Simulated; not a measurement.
# F8Mn4, a composed functional: a self-consistent calculation at fixed positions

Program: an electronic-structure code (development build), plane waves with its own PAW datasets. The cell matches entry 1528224 of the Crystallography Open Database, at 1.050 times its volume per atom.

## Input

Lengths are in Å, energies in eV and positions fractional. Keys for the starting density, mixing and convergence are left out.

```yaml
crystal:
  lattice:
    - [5.205592, 0.0, 0.0]
    - [0.0, 5.205592, 0.0]
    - [0.0, 0.0, 5.341779]
  atoms:
    - { symbol: F, position: [0.199, 0.199, 0.622] }
    - { symbol: F, position: [0.199, 0.801, 0.378] }
    - { symbol: F, position: [0.801, 0.801, 0.622] }
    - { symbol: F, position: [0.801, 0.199, 0.378] }
    - { symbol: Mn, position: [0.0, 0.0, 0.0] }
    - { symbol: Mn, position: [0.5, 0.0, 0.5] }
    - { symbol: Mn, position: [0.0, 0.5, 0.5] }
    - { symbol: Mn, position: [0.5, 0.5, 0.0] }
    - { symbol: F, position: [0.295, 0.295, 0.28] }
    - { symbol: F, position: [0.295, 0.705, 0.72] }
    - { symbol: F, position: [0.705, 0.705, 0.28] }
    - { symbol: F, position: [0.705, 0.295, 0.72] }
kpoints:
  mp_grid: { grid: [4, 4, 4], shift: [0.0, 0.0, 0.0] }
magnetization:
  spin_polarized: false
scf:
  occupations: { method: tetrahedron }
  lower_state_search: "off"
hamiltonian:
  pseudopotentials: { kind: paw }
  xc:
    exchange: { pbe: { weight: 1.0, kappa: 0.886, mu: 0.1243 } }
    correlation: lda
basis:
  ecutwfc: 420
```

## Result

- Free energy: -22020.6145 eV per cell, -1835.0512 eV per atom (its zero depends on the PAW datasets)
- Valence electrons: 116
- k-points at the start of the run: 18
- Spin: not polarised

Electrons near each atom are the smooth valence density's integral over a sphere (radii in Å: F 0.96, Mn 1.40). The spheres may overlap, only waves up to 11 Å⁻¹ are summed, and the values aren't ionic charges.

| Atom | Electrons |
|---|---|
| F 1 | 6.73 |
| F 2 | 6.73 |
| F 3 | 6.73 |
| F 4 | 6.73 |
| Mn 5 | 13.63 |
| Mn 6 | 14.65 |
| Mn 7 | 14.65 |
| Mn 8 | 14.00 |
| F 9 | 6.68 |
| F 10 | 6.68 |
| F 11 | 6.68 |
| F 12 | 6.68 |

Long-wave Fourier components of the smooth valence density, as the integral over the cell of the density times exp(-iG·r), in electrons:

| h k l | d, Å | Re | Im |
|---|---|---|---|
| 0 0 1 | 5.342 | -23.5 | 0.00 |
| 0 1 0 | 5.206 | 0.94 | 0.00 |
| 1 0 0 | 5.206 | 0.94 | 0.00 |
| 0 1 1 | 3.728 | -4.16 | 0.00 |
| 0 1 -1 | 3.728 | -4.16 | 0.00 |
| 1 0 1 | 3.728 | -4.16 | 0.00 |
| 1 0 -1 | 3.728 | -4.16 | 0.00 |
| 1 1 0 | 3.681 | 4.26 | 0.00 |
| 1 -1 0 | 3.681 | 4.26 | 0.00 |
| 1 1 1 | 3.031 | 39.6 | 6.12 |
| 1 1 -1 | 3.031 | 39.6 | -6.12 |
| 1 -1 1 | 3.031 | 39.6 | -6.12 |
| 1 -1 -1 | 3.031 | 39.6 | 6.12 |
| 0 0 2 | 2.671 | 20.3 | 0.00 |

This state isn't known to be the ground state. Spin polarisation was switched off, and a magnetic state may lie much lower.
